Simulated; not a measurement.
# Mn3ZnN, PBE +U with spin-orbit coupling: a self-consistent calculation at fixed positions

Program: an electronic-structure code (development build), plane waves with its own PAW datasets. The cell is strained, with displaced atoms. It was generated, and needn't be a real material.

## Input

Lengths are in Å, energies in eV and positions fractional. Keys for the starting density, mixing and convergence are left out.

```yaml
crystal:
  lattice:
    - [3.991188, -0.03112, -0.091296]
    - [-0.03112, 3.862202, 0.130969]
    - [-0.091296, 0.130969, 3.89807]
  atoms:
    - { symbol: Mn, position: [0.013137, 0.522121, 0.517879] }
    - { symbol: Mn, position: [0.50463, 0.013611, 0.485224] }
    - { symbol: Mn, position: [0.471989, 0.467002, 0.979759] }
    - { symbol: Zn, position: [0.977828, 0.001401, 0.004724] }
    - { symbol: "N", position: [0.526213, 0.525035, 0.51942] }
kpoints:
  mp_grid: { grid: [5, 5, 5], shift: [0.5, 0.0, 0.0] }
magnetization:
  noncollinear: true
  spin_orbit: true
scf:
  occupations: { method: fermi_dirac, width: 0.0393 }
hamiltonian:
  pseudopotentials: { kind: paw_fr }
  xc: pbe
  hubbard:
    projectors: all-electron-ortho-atomic
    sites: [{ species: Zn, l: d, u: 7.83, j: 0.75 }]
basis:
  ecutwfc: 420
```

## Result

- Free energy: -15399.7101 eV per cell, -3079.9420 eV per atom (its zero depends on the PAW datasets)
- Energy extrapolated to zero smearing: -15399.6871 eV per cell
- Valence electrons: 62
- k-points at the start of the run: 63
- Spin: spinor wavefunctions, with every site's spin moment under 0.01 μB

Electrons near each atom are the smooth valence density's integral over a sphere (radii in Å: Mn 1.40, Zn 1.40, N 1.02). The spheres may overlap, only waves up to 11 Å⁻¹ are summed, and the values aren't ionic charges.

| Atom | Electrons |
|---|---|
| Mn 1 | 14.84 |
| Mn 2 | 14.99 |
| Mn 3 | 15.00 |
| Zn 4 | 11.40 |
| N 5 | 5.15 |

Eigenvalues of the Hubbard occupation matrices (spin and orbital together):

- Zn 4 3d: 1.00 1.00 1.00 1.00 1.00 1.00 1.00 1.00 1.00 1.00

Long-wave Fourier components of the smooth valence density, as its integral over the cell times exp(-iG·r), in electrons:

| h k l | d, Å | Re | Im |
|---|---|---|---|
| 1 0 0 | 3.988 | -6.14 | -0.78 |
| 0 0 1 | 3.888 | -6.13 | 1.95 |
| 0 1 0 | 3.855 | -5.76 | -1.31 |
| 1 0 -1 | 2.849 | 1.11 | -0.77 |
| 0 1 1 | 2.834 | 1.39 | -7.13 |
| 1 -1 0 | 2.791 | 1.21 | -0.26 |
| 1 1 0 | 2.753 | 0.62 | 7.06 |
| 1 0 1 | 2.723 | 1.70 | -0.43 |
| 0 1 -1 | 2.651 | 1.41 | 0.76 |
| 1 -1 -1 | 2.359 | 30.4 | 0.73 |
| 1 1 1 | 2.264 | 28.4 | 2.99 |
| 1 1 -1 | 2.230 | 28.8 | 1.09 |
| 1 -1 1 | 2.186 | 28.6 | 2.66 |
| 2 0 0 | 1.994 | 29.8 | 1.96 |

A later search on this cell and these settings reached a state 206 meV per atom lower, so the state above isn't the ground state.
